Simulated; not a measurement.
# Ti2Cd, a composed functional: a self-consistent calculation at fixed positions

Program: an electronic-structure code (development build), plane waves with its own PAW datasets. The cell is strained, with displaced atoms. It was generated, and needn't be a real material.

## Input

Lengths are in Å, energies in eV and positions fractional. Keys for the starting density, mixing and convergence are left out.

```yaml
crystal:
  lattice:
    - [0.035568, 2.860579, -0.021249]
    - [2.934119, 0.035568, -6.9e-05]
    - [1.485005, 1.497841, -6.970329]
  atoms:
    - { symbol: Ti, position: [0.352783, 0.322443, 0.325055], spin: 1.0 }
    - { symbol: Ti, position: [0.768047, 0.786898, 0.62189], spin: 1.0 }
    - { symbol: Cd, position: [0.872658, 0.979987, 0.983435] }
kpoints:
  mp_grid: { grid: [4, 4, 2], shift: [0, 0, 0] }
magnetization:
  spin_polarized: true
scf:
  occupations: { method: fermi_dirac }
hamiltonian:
  pseudopotentials: { kind: paw }
  xc:
    exchange: pbe
    correlation: pbe
    exx: { coeff: 0.116, omega: 0.294 }
basis:
  ecutwfc: 420
```

## Result

The hybrid ran on the mesh above. Its free energy and density were then corrected to a 6×6×3 mesh, by adding the change that a PBE run showed between the two meshes.

- Free energy: -13254.5517 eV per cell, -4418.1839 eV per atom (its zero depends on the PAW datasets)
- Valence electrons: 44
- k-points at the start of the run: 20
- Spin: collinear, with every site's spin moment under 0.01 μB

Electrons near each atom are the smooth valence density's integral over a sphere (radii in Å: Ti 1.40, Cd 1.40). The spheres may overlap, only waves up to 11 Å⁻¹ are summed, and the values aren't ionic charges.

| Atom | Electrons |
|---|---|
| Ti 1 | 10.81 |
| Ti 2 | 10.79 |
| Cd 3 | 18.88 |

Long-wave Fourier components of the smooth valence density, as its integral over the cell times exp(-iG·r), in electrons:

| h k l | d, Å | Re | Im |
|---|---|---|---|
| 0 0 1 | 6.959 | 5.60 | -0.23 |
| 0 0 2 | 3.480 | 10.2 | 1.58 |
| 0 1 0 | 2.870 | 11.5 | 2.14 |
| 0 1 1 | 2.870 | 2.70 | 4.78 |
| 1 0 1 | 2.809 | -0.27 | 11.9 |
| 1 0 0 | 2.793 | 5.63 | 10.5 |
| 0 1 -1 | 2.480 | 20.7 | -4.85 |
| 0 1 2 | 2.479 | 22.9 | 3.67 |
| 1 0 2 | 2.450 | 18.1 | 9.12 |
| 1 0 -1 | 2.419 | 18.0 | 1.54 |
| 0 0 3 | 2.320 | 19.6 | 8.44 |
| 1 1 1 | 2.073 | 12.2 | 3.72 |
| 1 -1 0 | 2.023 | 17.0 | 5.49 |
| 0 1 -2 | 2.019 | 2.29 | 4.85 |

This state isn't known to be the ground state.
